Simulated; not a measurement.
# Fe2Mn2N2, PBE: a self-consistent calculation at fixed positions

Program: an electronic-structure code (development build), plane waves with its own PAW datasets. The cell is a known structure type with other elements put in, at an estimated volume. It was generated, and needn't be a real material.

## Input

Lengths are in Å, energies in eV and positions fractional. Keys for the starting density, mixing and convergence are left out.

```yaml
crystal:
  lattice:
    - [2.92941, 0.0, 0.0]
    - [0.0, 2.92941, 0.0]
    - [0.0, 0.0, 7.416228]
  atoms:
    - { symbol: Fe, position: [0.0, 0.5, 0.9] }
    - { symbol: Fe, position: [0.5, 0.0, 0.1] }
    - { symbol: Mn, position: [0.0, 0.5, 0.335] }
    - { symbol: Mn, position: [0.5, 0.0, 0.665] }
    - { symbol: "N", position: [0.0, 0.5, 0.617] }
    - { symbol: "N", position: [0.5, 0.0, 0.383] }
kpoints:
  mp_grid: { grid: [6, 6, 3], shift: [0.0, 0.0, 0.0] }
magnetization:
  spin_polarized: false
scf:
  occupations: { method: cold, width: 0.0668 }
  lower_state_search: "off"
hamiltonian:
  pseudopotentials: { kind: paw }
  xc: pbe
basis:
  ecutwfc: 420
```

## Result

- Free energy: -17524.2920 eV per cell, -2920.7153 eV per atom (its zero depends on the PAW datasets)
- Energy extrapolated to zero smearing: -17524.2913 eV per cell
- Valence electrons: 72
- k-points at the start of the run: 20
- Spin: not polarised

Electrons near each atom are the smooth valence density's integral over a sphere (radii in Å: Fe 1.40, Mn 1.40, N 1.02). The spheres may overlap, only waves up to 11 Å⁻¹ are summed, and the values aren't ionic charges.

| Atom | Electrons |
|---|---|
| Fe 1 | 15.72 |
| Fe 2 | 15.72 |
| Mn 3 | 14.89 |
| Mn 4 | 14.89 |
| N 5 | 4.83 |
| N 6 | 4.83 |

Long-wave Fourier components of the smooth valence density, as its integral over the cell times exp(-iG·r), in electrons:

| h k l | d, Å | Re | Im |
|---|---|---|---|
| 0 0 1 | 7.416 | 3.18 | 0.00 |
| 0 0 2 | 3.708 | -2.49 | 0.00 |
| 0 1 1 | 2.725 | 0.00 | 0.06 |
| 0 1 -1 | 2.725 | 0.00 | -0.06 |
| 1 0 1 | 2.725 | 0.00 | -0.06 |
| 1 0 -1 | 2.725 | 0.00 | 0.06 |
| 0 0 3 | 2.472 | 15.1 | 0.00 |
| 0 1 2 | 2.299 | 0.00 | -27.9 |
| 0 1 -2 | 2.299 | 0.00 | 27.9 |
| 1 0 2 | 2.299 | 0.00 | 27.9 |
| 1 0 -2 | 2.299 | 0.00 | -27.9 |
| 1 1 0 | 2.071 | -37.0 | 0.00 |
| 1 -1 0 | 2.071 | -37.0 | 0.00 |
| 1 1 1 | 1.995 | -2.88 | 0.00 |

This state isn't known to be the ground state.
